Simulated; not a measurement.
# YSb, HSE06: a self-consistent calculation at fixed positions

Program: an electronic-structure code (development build), plane waves with its own PAW datasets. The cell is a crystal's, with a point defect. It was generated, and needn't be a real material.

## Input

Lengths are in Å, energies in eV and positions fractional. Keys for the starting density, mixing and convergence are left out.

```yaml
crystal:
  lattice:
    - [-0.007148, 3.114854, 3.192403]
    - [3.1029, 0.018347, 3.166908]
    - [3.093835, 3.080295, 0.027411]
  atoms:
    - { symbol: "Y", position: [0.006126, 0.977383, 0.007946] }
    - { symbol: Sb, position: [0.493177, 0.491108, 0.496114] }
kpoints:
  mp_grid: { grid: [3, 3, 3], shift: [0, 0, 0] }
magnetization:
  spin_polarized: false
scf:
  occupations: { method: fermi_dirac, width: 0.0182 }
hamiltonian:
  pseudopotentials: { kind: paw }
  xc: hse06
basis:
  ecutwfc: 420
```

## Result

The hybrid ran on the mesh above. Its free energy and density were then corrected to a 5×5×5 mesh, by adding the change that a PBE run showed between the two meshes.

- Free energy: -10342.5041 eV per cell, -5171.2521 eV per atom (its zero depends on the PAW datasets)
- Valence electrons: 26
- k-points at the start of the run: 14
- Spin: not polarised

Electrons near each atom are the smooth valence density's integral over a sphere (radii in Å: Y 1.40, Sb 1.40). The spheres may overlap, only waves up to 11 Å⁻¹ are summed, and the values aren't ionic charges.

| Atom | Electrons |
|---|---|
| Y 1 | 8.74 |
| Sb 2 | 13.31 |

Long-wave Fourier components of the smooth valence density, as its integral over the cell times exp(-iG·r), in electrons:

| h k l | d, Å | Re | Im |
|---|---|---|---|
| 1 0 0 | 3.626 | -4.06 | -0.69 |
| 1 1 1 | 3.615 | -3.98 | -0.94 |
| 0 1 0 | 3.587 | -4.09 | 0.31 |
| 0 0 1 | 3.573 | -4.04 | -0.56 |
| 1 1 0 | 3.166 | 14.7 | 1.49 |
| 0 1 1 | 3.102 | 14.4 | 1.22 |
| 1 0 1 | 3.088 | 14.4 | 0.15 |
| 2 1 1 | 2.229 | 9.96 | 1.14 |
| 1 2 1 | 2.216 | 9.85 | 1.84 |
| 1 0 -1 | 2.215 | 9.99 | 0.16 |
| 1 -1 0 | 2.194 | 9.78 | -0.68 |
| 0 1 -1 | 2.192 | 9.76 | 0.85 |
| 1 1 2 | 2.183 | 9.70 | 0.96 |
| 2 1 0 | 1.911 | -2.78 | -0.61 |

This state isn't known to be the ground state.
